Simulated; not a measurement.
# Mg2Na2O6C2, a composed functional: a self-consistent calculation at fixed positions

Program: an electronic-structure code (development build), plane waves with its own PAW datasets. The cell is a known structure type with other elements put in, at an estimated volume, with no exact symmetry. It was generated, and needn't be a real material.

## Input

Lengths are in Å, energies in eV and positions fractional. Keys for the starting density, mixing and convergence are left out.

```yaml
crystal:
  lattice:
    - [5.09452156, -0.08645422, -0.11145381]
    - [2.6231462, -4.47462439, -0.0887228]
    - [1.06736714, -0.05691846, -5.55925505]
  atoms:
    - { symbol: Mg, position: [0.985932, 0.004513, 0.002059] }
    - { symbol: Mg, position: [0.986622, 0.011774, 0.501556] }
    - { symbol: Na, position: [0.304794, 0.353356, 0.770292] }
    - { symbol: Na, position: [0.703678, 0.678627, 0.231774] }
    - { symbol: O, position: [0.840491, 0.800666, 0.780333] }
    - { symbol: O, position: [0.364489, 0.794857, 0.711349] }
    - { symbol: O, position: [0.178586, 0.174072, 0.215716] }
    - { symbol: O, position: [0.617654, 0.159299, 0.295836] }
    - { symbol: O, position: [0.852048, 0.322058, 0.751902] }
    - { symbol: O, position: [0.197954, 0.616222, 0.260399] }
    - { symbol: C, position: [0.673849, 0.652399, 0.731552] }
    - { symbol: C, position: [0.346823, 0.355067, 0.239003] }
kpoints:
  mp_grid: { grid: [4, 4, 3], shift: [0.0, 0.0, 0.5] }
magnetization:
  spin_polarized: false
scf:
  occupations: { method: fermi_dirac }
  lower_state_search: "off"
hamiltonian:
  pseudopotentials: { kind: paw }
  xc:
    exchange: { pbe: { weight: 1.0, kappa: 0.947, mu: 0.1332 } }
    correlation: { pbe: { weight: 1.0, beta: 0.0797 } }
basis:
  ecutwfc: 420
```

## Result

- Free energy: -10624.5587 eV per cell, -885.3799 eV per atom (its zero depends on the PAW datasets)
- Energy extrapolated to zero smearing: -10624.4746 eV per cell
- Valence electrons: 82
- k-points at the start of the run: 26
- Spin: not polarised

Electrons near each atom are the smooth valence density's integral over a sphere (radii in Å: Mg 1.40, Na 1.40, O 0.95, C 1.06). The spheres may overlap, only waves up to 11 Å⁻¹ are summed, and the values aren't ionic charges.

| Atom | Electrons |
|---|---|
| Mg 1 | 9.53 |
| Mg 2 | 9.59 |
| Na 3 | 8.41 |
| Na 4 | 8.39 |
| O 5 | 5.76 |
| O 6 | 5.86 |
| O 7 | 5.71 |
| O 8 | 5.98 |
| O 9 | 5.82 |
| O 10 | 6.16 |
| C 11 | 4.64 |
| C 12 | 5.79 |

Long-wave Fourier components of the smooth valence density, as its integral over the cell times exp(-iG·r), in electrons:

| h k l | d, Å | Re | Im |
|---|---|---|---|
| 0 0 1 | 5.534 | 0.81 | 0.19 |
| 0 1 0 | 4.429 | 7.26 | -0.29 |
| 1 1 0 | 4.399 | 6.01 | 2.66 |
| 1 0 0 | 4.286 | 11.2 | 0.32 |
| 1 1 1 | 3.819 | 0.69 | 3.32 |
| 1 0 1 | 3.715 | 1.06 | 1.75 |
| 0 1 1 | 3.481 | -2.49 | -2.03 |
| 0 1 -1 | 3.435 | 0.62 | 1.12 |
| 1 1 -1 | 3.161 | -6.03 | -2.54 |
| 1 0 -1 | 3.135 | 2.37 | -2.40 |
| 0 0 2 | 2.767 | -25.8 | -0.12 |
| 1 1 2 | 2.576 | 11.9 | -1.18 |
| 1 2 0 | 2.575 | 20.5 | -3.39 |
| 1 0 2 | 2.534 | 13.9 | 1.93 |

This state isn't known to be the ground state.
